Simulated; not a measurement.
# TlS2, r2SCAN: a self-consistent calculation at fixed positions

Program: an electronic-structure code (development build), plane waves with its own PAW datasets. The cell is a crystal's, with a point defect. It was generated, and needn't be a real material.

## Input

Lengths are in Å, energies in eV and positions fractional. Keys for the starting density, mixing and convergence are left out.

```yaml
crystal:
  lattice:
    - [2.01822, 3.488982, -0.003021]
    - [-2.004548, 3.481088, -0.007707]
    - [0.003768, -2.33436, 7.157787]
  atoms:
    - { symbol: Tl, position: [0.509636, 0.488265, 0.512731] }
    - { symbol: S, position: [0.29833, 0.232949, 0.787594] }
    - { symbol: S, position: [0.747536, 0.713436, 0.204936] }
kpoints:
  mp_grid: { grid: [5, 5, 3], shift: [0.0, 0.0, 0.5] }
magnetization:
  spin_polarized: false
scf:
  occupations: { method: fermi_dirac, width: 0.011 }
  lower_state_search: "off"
hamiltonian:
  pseudopotentials: { kind: paw }
  xc: r2scan
basis:
  ecutwfc: 500
```

## Result

- Free energy: -13267.6097 eV per cell, -4422.5366 eV per atom (its zero depends on the PAW datasets)
- Energy extrapolated to zero smearing: -13267.6090 eV per cell
- Valence electrons: 25
- k-points at the start of the run: 38
- Spin: not polarised

Electrons near each atom are the smooth valence density's integral over a sphere (radii in Å: Tl 1.40, S 1.32). The spheres may overlap, only waves up to 11 Å⁻¹ are summed, and the values aren't ionic charges.

| Atom | Electrons |
|---|---|
| Tl 1 | 11.01 |
| S 2 | 4.88 |
| S 3 | 4.82 |

Long-wave Fourier components of the smooth valence density, as its integral over the cell times exp(-iG·r), in electrons:

| h k l | d, Å | Re | Im |
|---|---|---|---|
| 0 0 1 | 7.154 | -8.56 | 0.97 |
| 0 0 2 | 3.577 | 2.20 | -1.55 |
| 1 0 0 | 3.445 | -8.78 | 0.60 |
| 1 1 -1 | 3.442 | -8.00 | -0.71 |
| 0 1 0 | 3.432 | -8.12 | -0.65 |
| 1 0 -1 | 3.318 | 1.79 | 1.14 |
| 0 1 -1 | 3.312 | 1.75 | 0.32 |
| 1 1 0 | 3.312 | 1.81 | -0.04 |
| 1 1 -2 | 2.927 | 11.2 | 1.05 |
| 1 0 1 | 2.926 | 11.0 | -1.47 |
| 0 1 1 | 2.914 | 11.1 | 0.82 |
| 1 0 -2 | 2.707 | -7.40 | -0.33 |
| 0 1 -2 | 2.707 | -7.66 | -1.61 |
| 1 1 1 | 2.701 | -7.87 | 0.31 |

This state isn't known to be the ground state.
